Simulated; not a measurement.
# Pd2Cu2Se10K2, PBE: a self-consistent calculation at fixed positions

Program: an electronic-structure code (development build), plane waves with its own PAW datasets. The cell is a slab in vacuum. It was generated, and needn't be a real material.

## Input

Lengths are in Å, energies in eV and positions fractional. Keys for the starting density, mixing and convergence are left out.

```yaml
crystal:
  lattice:
    - [11.747761, 0.0, 0.0]
    - [0.039908, 7.22489, 0.0]
    - [0.0, 0.0, 12.120348]
  atoms:
    - { symbol: Pd, position: [0.689377, 0.972077, 0.177757] }
    - { symbol: Pd, position: [0.693301, 0.519903, 0.199895] }
    - { symbol: Cu, position: [0.456239, 0.27186, 0.100587] }
    - { symbol: Cu, position: [0.888814, 0.758144, 0.280895] }
    - { symbol: Se, position: [0.664155, 0.269144, 0.342783] }
    - { symbol: Se, position: [0.673584, 0.704379, 0.031678] }
    - { symbol: Se, position: [0.141868, 0.270696, 0.027521] }
    - { symbol: Se, position: [0.224129, 0.756183, 0.333702] }
    - { symbol: Se, position: [0.411952, 0.735685, 0.061699] }
    - { symbol: Se, position: [0.946465, 0.223854, 0.292047] }
    - { symbol: Se, position: [0.457903, 0.973089, 0.214073] }
    - { symbol: Se, position: [0.888134, 0.477684, 0.171506] }
    - { symbol: Se, position: [0.891706, 0.02415, 0.175281] }
    - { symbol: Se, position: [0.46244, 0.507413, 0.21635] }
    - { symbol: K, position: [0.218799, 0.263314, 0.319831] }
    - { symbol: K, position: [0.100083, 0.729039, 0.051818] }
kpoints:
  mp_grid: { grid: [2, 3, 1], shift: [0.0, 0.5, 0.0] }
magnetization:
  spin_polarized: false
scf:
  occupations: { method: fermi_dirac }
  lower_state_search: "off"
hamiltonian:
  pseudopotentials: { kind: paw }
  xc: pbe
basis:
  ecutwfc: 420
```

## Result

- Free energy: -84959.8049 eV per cell, -5309.9878 eV per atom (its zero depends on the PAW datasets)
- Energy extrapolated to zero smearing: -84959.4953 eV per cell
- Valence electrons: 252
- k-points at the start of the run: 4
- Spin: not polarised

Electrons near each atom are the smooth valence density's integral over a sphere (radii in Å: Pd 1.40, Cu 1.40, Se 1.40, K 1.40). The spheres may overlap, only waves up to 11 Å⁻¹ are summed, and the values aren't ionic charges.

| Atom | Electrons |
|---|---|
| Pd 1 | 17.11 |
| Pd 2 | 17.33 |
| Cu 3 | 18.32 |
| Cu 4 | 18.32 |
| Se 5 | 14.73 |
| Se 6 | 14.81 |
| Se 7 | 14.68 |
| Se 8 | 14.66 |
| Se 9 | 14.73 |
| Se 10 | 15.18 |
| Se 11 | 14.76 |
| Se 12 | 15.08 |
| Se 13 | 15.35 |
| Se 14 | 14.92 |
| K 15 | 7.80 |
| K 16 | 7.80 |

Long-wave Fourier components of the smooth valence density, as the integral over the cell of the density times exp(-iG·r), in electrons:

| h k l | d, Å | Re | Im |
|---|---|---|---|
| 0 0 1 | 12.120 | 74.7 | -183 |
| 1 0 0 | 11.748 | -15.3 | 34.8 |
| 1 0 1 | 8.435 | 17.8 | 12.5 |
| 1 0 -1 | 8.435 | -60.4 | -2.68 |
| 0 1 0 | 7.225 | -9.79 | 3.62 |
| 0 1 1 | 6.206 | -8.94 | 12.7 |
| 0 1 -1 | 6.206 | -6.94 | 7.21 |
| 1 1 0 | 6.169 | 2.60 | -5.71 |
| 1 -1 0 | 6.139 | 11.8 | 3.39 |
| 0 0 2 | 6.060 | -63.2 | -54.2 |
| 2 0 0 | 5.874 | 5.73 | 15.1 |
| 1 1 1 | 5.498 | -21.7 | -23.1 |
| 1 1 -1 | 5.498 | -28.7 | -0.88 |
| 1 -1 1 | 5.477 | 20.8 | 14.7 |

This state isn't known to be the ground state.
